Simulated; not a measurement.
# LiGe2Ag2, LDA with spin-orbit coupling: a self-consistent calculation at fixed positions

Program: an electronic-structure code (development build), plane waves with its own PAW datasets. The cell is a known structure type with other elements put in, at an estimated volume. It was generated, and needn't be a real material.

## Input

Lengths are in Å, energies in eV and positions fractional. Keys for the starting density, mixing and convergence are left out.

```yaml
crystal:
  lattice:
    - [0.0, 4.028161, 0.0]
    - [4.028161, 0.0, 0.0]
    - [2.014081, 2.014081, -4.923903]
  atoms:
    - { symbol: Li, position: [0.0, 0.0, 0.0] }
    - { symbol: Ge, position: [0.3828, 0.3828, 0.2344] }
    - { symbol: Ge, position: [0.6172, 0.6172, 0.7656] }
    - { symbol: Ag, position: [0.75, 0.25, 0.5] }
    - { symbol: Ag, position: [0.25, 0.75, 0.5] }
kpoints:
  mp_grid: { grid: [5, 5, 4], shift: [0.5, 0.5, 0.0] }
magnetization:
  noncollinear: true
  spin_orbit: true
scf:
  occupations: { method: gaussian, width: 0.181 }
hamiltonian:
  pseudopotentials: { kind: paw_fr }
  xc: lda
basis:
  ecutwfc: 420
```

## Result

- Free energy: -23553.2892 eV per cell, -4710.6578 eV per atom (its zero depends on the PAW datasets)
- Energy extrapolated to zero smearing: -23553.2712 eV per cell
- Valence electrons: 69
- k-points at the start of the run: 33
- Spin: spinor wavefunctions, with every site's spin moment under 0.01 μB

Electrons near each atom are the smooth valence density's integral over a sphere (radii in Å: Li 1.40, Ge 1.40, Ag 1.40). The spheres may overlap, only waves up to 11 Å⁻¹ are summed, and the values aren't ionic charges.

| Atom | Electrons |
|---|---|
| Li 1 | 2.54 |
| Ge 2 | 13.46 |
| Ge 3 | 13.46 |
| Ag 4 | 18.54 |
| Ag 5 | 18.54 |

Long-wave Fourier components of the smooth valence density, as its integral over the cell times exp(-iG·r), in electrons:

| h k l | d, Å | Re | Im |
|---|---|---|---|
| 0 0 1 | 4.924 | -27.5 | 0.00 |
| 0 1 0 | 3.728 | -14.0 | 0.00 |
| 0 1 1 | 3.728 | -14.0 | 0.00 |
| 1 0 0 | 3.728 | -14.0 | 0.00 |
| 1 0 1 | 3.728 | -14.0 | 0.00 |
| 1 -1 0 | 2.848 | -3.66 | 0.00 |
| 1 1 1 | 2.848 | -3.68 | 0.00 |
| 0 1 2 | 2.545 | 12.0 | 0.00 |
| 0 1 -1 | 2.545 | 12.0 | 0.00 |
| 1 0 2 | 2.545 | 12.0 | 0.00 |
| 1 0 -1 | 2.545 | 12.0 | 0.00 |
| 1 -1 1 | 2.466 | 24.5 | 0.00 |
| 1 -1 -1 | 2.466 | 24.5 | 0.00 |
| 1 1 0 | 2.466 | 24.5 | 0.00 |

This state isn't known to be the ground state.
